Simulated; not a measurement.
# NiBSc3Au3Cd, r2SCAN: a self-consistent calculation at fixed positions

Program: an electronic-structure code (development build), plane waves with its own PAW datasets. The cell is a stack of two films. It was generated, and needn't be a real material.

## Input

Lengths are in Å, energies in eV and positions fractional. Keys for the starting density, mixing and convergence are left out.

```yaml
crystal:
  lattice:
    - [4.231379, -0.006266, -0.031172]
    - [0.006249, -4.18504, -0.027382]
    - [-0.067276, 0.059251, 9.170536]
  atoms:
    - { symbol: Ni, position: [0.624451, 0.971604, 0.119032], spin: 2.0 }
    - { symbol: B, position: [0.066338, 0.532762, 0.358158] }
    - { symbol: Sc, position: [0.088796, 0.481281, 0.107041] }
    - { symbol: Sc, position: [0.078002, 0.005456, 0.365708] }
    - { symbol: Sc, position: [0.556299, 0.520724, 0.346552] }
    - { symbol: Au, position: [0.845102, 0.250208, 0.827286] }
    - { symbol: Au, position: [0.87774, 0.771889, 0.623949] }
    - { symbol: Cd, position: [0.33963, 0.695187, 0.834232] }
    - { symbol: Au, position: [0.366357, 0.199283, 0.615631] }
kpoints:
  mp_grid: { grid: [4, 4, 2], shift: [0.0, 0.5, 0.0] }
magnetization:
  spin_polarized: true
scf:
  occupations: { method: fermi_dirac, width: 0.0294 }
hamiltonian:
  pseudopotentials: { kind: paw }
  xc: r2scan
basis:
  ecutwfc: 500
```

## Result

- Free energy: -60180.9202 eV per cell, -6686.7689 eV per atom (its zero depends on the PAW datasets)
- Energy extrapolated to zero smearing: -60180.9160 eV per cell
- Valence electrons: 131
- k-points at the start of the run: 16
- Spin: collinear, with every site's spin moment under 0.01 μB

Electrons near each atom are the smooth valence density's integral over a sphere (radii in Å: Ni 1.38, B 1.15, Sc 1.40, Au 1.40, Cd 1.40). The spheres may overlap, only waves up to 11 Å⁻¹ are summed, and the values aren't ionic charges.

| Atom | Electrons |
|---|---|
| Ni 1 | 17.34 |
| B 2 | 3.26 |
| Sc 3 | 9.49 |
| Sc 4 | 10.09 |
| Sc 5 | 9.97 |
| Au 6 | 17.91 |
| Au 7 | 17.95 |
| Cd 8 | 18.81 |
| Au 9 | 17.94 |

Long-wave Fourier components of the smooth valence density, as its integral over the cell times exp(-iG·r), in electrons:

| h k l | d, Å | Re | Im |
|---|---|---|---|
| 0 0 1 | 9.169 | -1.86 | 20.4 |
| 0 0 2 | 4.585 | -16.2 | -8.84 |
| 1 0 0 | 4.231 | -2.14 | 2.69 |
| 0 1 0 | 4.185 | 6.43 | 4.07 |
| 1 0 -1 | 3.863 | -9.80 | 2.45 |
| 0 1 -1 | 3.826 | -2.95 | 5.06 |
| 1 0 1 | 3.821 | -0.44 | 9.20 |
| 0 1 1 | 3.788 | -0.56 | -2.12 |
| 1 0 -2 | 3.132 | -8.94 | -5.83 |
| 0 1 -2 | 3.111 | 4.13 | 17.0 |
| 1 0 2 | 3.087 | 9.92 | 3.36 |
| 0 1 2 | 3.071 | 4.27 | -19.1 |
| 0 0 3 | 3.056 | -8.83 | -4.84 |
| 1 1 0 | 2.979 | -1.86 | 9.77 |

This state isn't known to be the ground state.
